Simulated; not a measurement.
# Ni2P4, r2SCANh: a self-consistent calculation at fixed positions

Program: an electronic-structure code (development build), plane waves with its own PAW datasets. The cell is strained, with displaced atoms. It was generated, and needn't be a real material.

## Input

Lengths are in Å, energies in eV and positions fractional. Keys for the starting density, mixing and convergence are left out.

```yaml
crystal:
  lattice:
    - [3.187841, 2.804444, -0.007271]
    - [3.178664, -2.794039, -0.002072]
    - [-2.771161, -5.0e-06, -4.853541]
  atoms:
    - { symbol: Ni, position: [0.049861, 0.014319, 0.009804] }
    - { symbol: Ni, position: [0.521226, 0.473971, 0.496227] }
    - { symbol: P, position: [0.313463, 0.597285, 0.836394] }
    - { symbol: P, position: [0.885453, 0.155995, 0.683441] }
    - { symbol: P, position: [0.647932, 0.419876, 0.158703] }
    - { symbol: P, position: [0.101955, 0.851927, 0.350431] }
kpoints:
  mp_grid: { grid: [3, 3, 3], shift: [0, 0, 0] }
magnetization:
  spin_polarized: false
scf:
  occupations: { method: gaussian, width: 0.0923 }
hamiltonian:
  pseudopotentials: { kind: paw }
  xc: r2scanh
basis:
  ecutwfc: 500
```

## Result

The hybrid ran on the mesh above. Its free energy and density were then corrected to a 5×5×4 mesh, by adding the change that an r2SCAN run showed between the two meshes.

- Free energy: -14725.6837 eV per cell, -2454.2806 eV per atom (its zero depends on the PAW datasets)
- Valence electrons: 56
- k-points at the start of the run: 14
- Spin: not polarised

Electrons near each atom are the smooth valence density's integral over a sphere (radii in Å: Ni 1.38, P 1.39). The spheres may overlap, only waves up to 11 Å⁻¹ are summed, and the values aren't ionic charges.

| Atom | Electrons |
|---|---|
| Ni 1 | 18.51 |
| Ni 2 | 18.29 |
| P 3 | 4.98 |
| P 4 | 5.14 |
| P 5 | 4.91 |
| P 6 | 4.70 |

Long-wave Fourier components of the smooth valence density, as the integral over the cell of the density times exp(-iG·r), in electrons:

| h k l | d, Å | Re | Im |
|---|---|---|---|
| 0 0 1 | 4.858 | 0.19 | -0.95 |
| 1 0 0 | 3.943 | 0.94 | -2.81 |
| 0 1 0 | 3.928 | -1.31 | -3.66 |
| 1 0 -1 | 3.779 | 25.0 | -6.54 |
| 0 1 -1 | 3.773 | 24.7 | 1.27 |
| 1 1 -1 | 3.171 | -0.23 | -4.94 |
| 1 -1 0 | 2.799 | 25.2 | -6.84 |
| 1 1 0 | 2.767 | 30.5 | -4.54 |
| 1 0 1 | 2.641 | 23.5 | -5.72 |
| 0 1 1 | 2.634 | 24.0 | 0.50 |
| 1 1 -2 | 2.557 | 24.2 | -3.81 |
| 0 1 -2 | 2.496 | 2.69 | -1.03 |
| 1 0 -2 | 2.496 | -3.07 | -0.73 |
| 0 0 2 | 2.429 | 22.4 | -0.64 |

This state isn't known to be the ground state. Spin polarisation was switched off, and a magnetic state may lie much lower.
